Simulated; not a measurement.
# SnKPt, a composed functional: a self-consistent calculation at fixed positions

Program: an electronic-structure code (development build), plane waves with its own PAW datasets. The cell is a known structure type with other elements put in, then strained and with its atoms displaced. It was generated, and needn't be a real material.

## Input

Lengths are in Å, energies in eV and positions fractional. Keys for the starting density, mixing and convergence are left out.

```yaml
crystal:
  lattice:
    - [0.02661, 3.441287, 3.505076]
    - [3.415568, 0.037061, 3.494625]
    - [3.505888, 3.521157, -0.05326]
  atoms:
    - { symbol: Sn, position: [0.52698, 0.522717, 0.469239] }
    - { symbol: K, position: [0.079091, 0.950915, 0.008543] }
    - { symbol: Pt, position: [0.241354, 0.222072, 0.28663] }
kpoints:
  mp_grid: { grid: [5, 5, 5], shift: [0.0, 0.0, 0.0] }
magnetization:
  spin_polarized: false
scf:
  occupations: { method: fermi_dirac }
  lower_state_search: "off"
hamiltonian:
  pseudopotentials: { kind: paw }
  xc: { exchange: r2scan, correlation: pbe }
basis:
  ecutwfc: 500
```

## Result

- Free energy: -20115.1180 eV per cell, -6705.0393 eV per atom (its zero depends on the PAW datasets)
- Energy extrapolated to zero smearing: -20115.0840 eV per cell
- Valence electrons: 41
- k-points at the start of the run: 63
- Spin: not polarised

Electrons near each atom are the smooth valence density's integral over a sphere (radii in Å: Sn 1.40, K 1.40, Pt 1.40). The spheres may overlap, only waves up to 11 Å⁻¹ are summed, and the values aren't ionic charges.

| Atom | Electrons |
|---|---|
| Sn 1 | 12.09 |
| K 2 | 7.99 |
| Pt 3 | 16.91 |

Long-wave Fourier components of the smooth valence density, as its integral over the cell times exp(-iG·r), in electrons:

| h k l | d, Å | Re | Im |
|---|---|---|---|
| 0 0 1 | 4.103 | -6.75 | -15.6 |
| 1 1 1 | 4.021 | -3.86 | 13.2 |
| 1 0 0 | 3.978 | -3.55 | -14.7 |
| 0 1 0 | 3.962 | -1.52 | -9.97 |
| 1 1 0 | 3.526 | 2.23 | -6.73 |
| 1 0 1 | 3.461 | 1.79 | -0.56 |
| 0 1 1 | 3.446 | 2.25 | 2.53 |
| 1 0 -1 | 2.487 | 18.6 | -1.69 |
| 0 1 -1 | 2.485 | 18.4 | 2.72 |
| 1 1 2 | 2.484 | 19.3 | -2.70 |
| 2 1 1 | 2.455 | 18.1 | -4.16 |
| 1 2 1 | 2.442 | 19.0 | 0.08 |
| 1 -1 0 | 2.402 | 17.7 | -4.05 |
| 1 1 -1 | 2.143 | 1.54 | -4.03 |

This state isn't known to be the ground state.
